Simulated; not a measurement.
# SrTl4Pb2, a composed functional: a self-consistent calculation at fixed positions

Program: an electronic-structure code (development build), plane waves with its own PAW datasets. The cell is a known structure type with other elements put in, at an estimated volume. It was generated, and needn't be a real material.

## Input

Lengths are in Å, energies in eV and positions fractional. Keys for the starting density, mixing and convergence are left out.

```yaml
crystal:
  lattice:
    - [5.204752, 0.0, 0.0]
    - [-2.602376, 4.507451, 0.0]
    - [0.0, -3.004964, 9.16025]
  atoms:
    - { symbol: Sr, position: [0.0, 0.0, 0.0] }
    - { symbol: Tl, position: [0.14193, 0.28386, 0.42579] }
    - { symbol: Tl, position: [0.85807, 0.71614, 0.57421] }
    - { symbol: Tl, position: [0.43502, 0.87004, 0.30506] }
    - { symbol: Tl, position: [0.56498, 0.12996, 0.69494] }
    - { symbol: Pb, position: [0.25457, 0.50914, 0.76371] }
    - { symbol: Pb, position: [0.74543, 0.49086, 0.23629] }
kpoints:
  mp_grid: { grid: [4, 4, 2], shift: [0.0, 0.5, 0.0] }
magnetization:
  spin_polarized: false
scf:
  occupations: { method: fermi_dirac }
  lower_state_search: "off"
hamiltonian:
  pseudopotentials: { kind: paw }
  xc:
    exchange: { pbe: { weight: 1.0, kappa: 1.07, mu: 0.18 } }
    correlation: pbe
basis:
  ecutwfc: 420
```

## Result

- Free energy: -72741.7691 eV per cell, -10391.6813 eV per atom (its zero depends on the PAW datasets)
- Energy extrapolated to zero smearing: -72741.6932 eV per cell
- Valence electrons: 90
- k-points at the start of the run: 12
- Spin: not polarised

Electrons near each atom are the smooth valence density's integral over a sphere (radii in Å: Sr 1.40, Tl 1.40, Pb 1.40). The spheres may overlap, only waves up to 11 Å⁻¹ are summed, and the values aren't ionic charges.

| Atom | Electrons |
|---|---|
| Sr 1 | 7.95 |
| Tl 2 | 11.31 |
| Tl 3 | 11.31 |
| Tl 4 | 11.32 |
| Tl 5 | 11.32 |
| Pb 6 | 12.07 |
| Pb 7 | 12.07 |

Long-wave Fourier components of the smooth valence density, as its integral over the cell times exp(-iG·r), in electrons:

| h k l | d, Å | Re | Im |
|---|---|---|---|
| 0 0 1 | 9.160 | -18.5 | 0.00 |
| 0 0 2 | 4.580 | -17.3 | 0.00 |
| 1 0 0 | 4.448 | 0.37 | 0.00 |
| 1 -1 0 | 4.448 | 0.37 | 0.00 |
| 0 1 -1 | 4.448 | 0.37 | 0.00 |
| 1 0 -1 | 4.283 | -4.85 | 0.00 |
| 1 -1 1 | 4.283 | -4.85 | 0.00 |
| 0 1 0 | 4.283 | -4.83 | 0.00 |
| 0 1 -2 | 3.769 | 7.40 | 0.00 |
| 1 0 1 | 3.769 | 7.35 | 0.00 |
| 1 -1 -1 | 3.769 | 7.35 | 0.00 |
| 1 0 -2 | 3.485 | 6.07 | 0.00 |
| 1 -1 2 | 3.485 | 6.07 | 0.00 |
| 0 1 1 | 3.485 | 6.09 | 0.00 |

This state isn't known to be the ground state.
